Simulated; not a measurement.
# Pb2Co4, r2SCAN: a self-consistent calculation at fixed positions

Program: an electronic-structure code (development build), plane waves with its own PAW datasets. The cell is a known structure type with other elements put in, at an estimated volume. It was generated, and needn't be a real material.

## Input

Lengths are in Å, energies in eV and positions fractional. Keys for the starting density, mixing and convergence are left out.

```yaml
crystal:
  lattice:
    - [0.0, 3.758702, 3.758702]
    - [3.758702, 0.0, 3.758702]
    - [3.758702, 3.758702, 0.0]
  atoms:
    - { symbol: Pb, position: [0.0, 0.0, 0.0] }
    - { symbol: Pb, position: [0.25, 0.25, 0.25] }
    - { symbol: Co, position: [0.625, 0.625, 0.625] }
    - { symbol: Co, position: [0.125, 0.625, 0.625] }
    - { symbol: Co, position: [0.625, 0.625, 0.125] }
    - { symbol: Co, position: [0.625, 0.125, 0.625] }
kpoints:
  mp_grid: { grid: [4, 4, 4], shift: [0.0, 0.0, 0.0] }
magnetization:
  spin_polarized: false
scf:
  occupations: { method: fermi_dirac }
  lower_state_search: "off"
hamiltonian:
  pseudopotentials: { kind: paw }
  xc: r2scan
basis:
  ecutwfc: 500
```

## Result

- Free energy: -44361.9362 eV per cell, -7393.6560 eV per atom (its zero depends on the PAW datasets)
- Energy extrapolated to zero smearing: -44361.6719 eV per cell
- Valence electrons: 96
- k-points at the start of the run: 8
- Spin: not polarised

Electrons near each atom are the smooth valence density's integral over a sphere (radii in Å: Pb 1.40, Co 1.39). The spheres may overlap, only waves up to 11 Å⁻¹ are summed, and the values aren't ionic charges.

| Atom | Electrons |
|---|---|
| Pb 1 | 12.13 |
| Pb 2 | 12.13 |
| Co 3 | 16.41 |
| Co 4 | 16.41 |
| Co 5 | 16.41 |
| Co 6 | 16.41 |

Long-wave Fourier components of the smooth valence density, as its integral over the cell times exp(-iG·r), in electrons:

| h k l | d, Å | Re | Im |
|---|---|---|---|
| 0 0 1 | 4.340 | -10.6 | 10.6 |
| 0 1 0 | 4.340 | -10.6 | 10.6 |
| 1 0 0 | 4.340 | -10.6 | 10.6 |
| 1 1 1 | 4.340 | -10.6 | -10.6 |
| 0 1 -1 | 2.658 | 13.1 | 0.00 |
| 1 0 -1 | 2.658 | 13.1 | 0.00 |
| 1 1 2 | 2.658 | 13.1 | 0.00 |
| 1 2 1 | 2.658 | 13.1 | 0.00 |
| 1 -1 0 | 2.658 | 13.1 | 0.00 |
| 2 1 1 | 2.658 | 13.1 | 0.00 |
| 0 1 2 | 2.267 | 20.2 | 20.2 |
| 0 2 1 | 2.267 | 20.2 | 20.2 |
| 1 0 2 | 2.267 | 20.2 | 20.2 |
| 1 1 -1 | 2.267 | 20.2 | -20.2 |

This state isn't known to be the ground state.
